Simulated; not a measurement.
# FIrBa2O6, r2SCAN: a self-consistent calculation at fixed positions

Program: an electronic-structure code (development build), plane waves with its own PAW datasets. The cell is a known structure type with other elements put in, at an estimated volume. It was generated, and needn't be a real material.

## Input

Lengths are in Å, energies in eV and positions fractional. Keys for the starting density, mixing and convergence are left out.

```yaml
crystal:
  lattice:
    - [0.0, 3.99613389, 3.99613389]
    - [3.99613389, 0.0, 3.99613389]
    - [3.99613389, 3.99613389, 0.0]
  atoms:
    - { symbol: F, position: [0.0, 0.0, 0.0] }
    - { symbol: Ir, position: [0.5, 0.5, 0.5] }
    - { symbol: Ba, position: [0.25, 0.25, 0.25] }
    - { symbol: Ba, position: [0.75, 0.75, 0.75] }
    - { symbol: O, position: [0.77, 0.23, 0.23] }
    - { symbol: O, position: [0.23, 0.77, 0.23] }
    - { symbol: O, position: [0.23, 0.77, 0.77] }
    - { symbol: O, position: [0.77, 0.23, 0.77] }
    - { symbol: O, position: [0.23, 0.23, 0.77] }
    - { symbol: O, position: [0.77, 0.77, 0.23] }
kpoints:
  mp_grid: { grid: [4, 4, 4], shift: [0.0, 0.0, 0.0] }
magnetization:
  spin_polarized: false
scf:
  occupations: { method: methfessel_paxton, width: 0.0293 }
  lower_state_search: "off"
hamiltonian:
  pseudopotentials: { kind: paw }
  xc: r2scan
basis:
  ecutwfc: 500
```

## Result

- Free energy: -28086.9822 eV per cell, -2808.6982 eV per atom (its zero depends on the PAW datasets)
- Energy extrapolated to zero smearing: -28086.9815 eV per cell
- Valence electrons: 80
- k-points at the start of the run: 8
- Spin: not polarised

Electrons near each atom are the smooth valence density's integral over a sphere (radii in Å: F 0.96, Ir 1.40, Ba 1.40, O 0.95). The spheres may overlap, only waves up to 11 Å⁻¹ are summed, and the values aren't ionic charges.

| Atom | Electrons |
|---|---|
| F 1 | 6.55 |
| Ir 2 | 15.74 |
| Ba 3 | 7.41 |
| Ba 4 | 7.41 |
| O 5 | 5.49 |
| O 6 | 5.49 |
| O 7 | 5.49 |
| O 8 | 5.49 |
| O 9 | 5.49 |
| O 10 | 5.49 |

Long-wave Fourier components of the smooth valence density, as its integral over the cell times exp(-iG·r), in electrons:

| h k l | d, Å | Re | Im |
|---|---|---|---|
| 0 0 1 | 4.614 | -2.96 | 0.00 |
| 0 1 0 | 4.614 | -2.96 | 0.00 |
| 1 0 0 | 4.614 | -2.96 | 0.00 |
| 1 1 1 | 4.614 | -2.96 | 0.00 |
| 0 1 1 | 3.996 | 18.0 | 0.00 |
| 1 0 1 | 3.996 | 18.0 | 0.00 |
| 1 1 0 | 3.996 | 18.0 | 0.00 |
| 0 1 -1 | 2.826 | 12.3 | 0.00 |
| 1 0 -1 | 2.826 | 12.3 | 0.00 |
| 1 1 2 | 2.826 | 12.3 | 0.00 |
| 1 2 1 | 2.826 | 12.3 | 0.00 |
| 1 -1 0 | 2.826 | 12.3 | 0.00 |
| 2 1 1 | 2.826 | 12.3 | 0.00 |
| 0 1 2 | 2.410 | -3.97 | 0.00 |

This state isn't known to be the ground state.
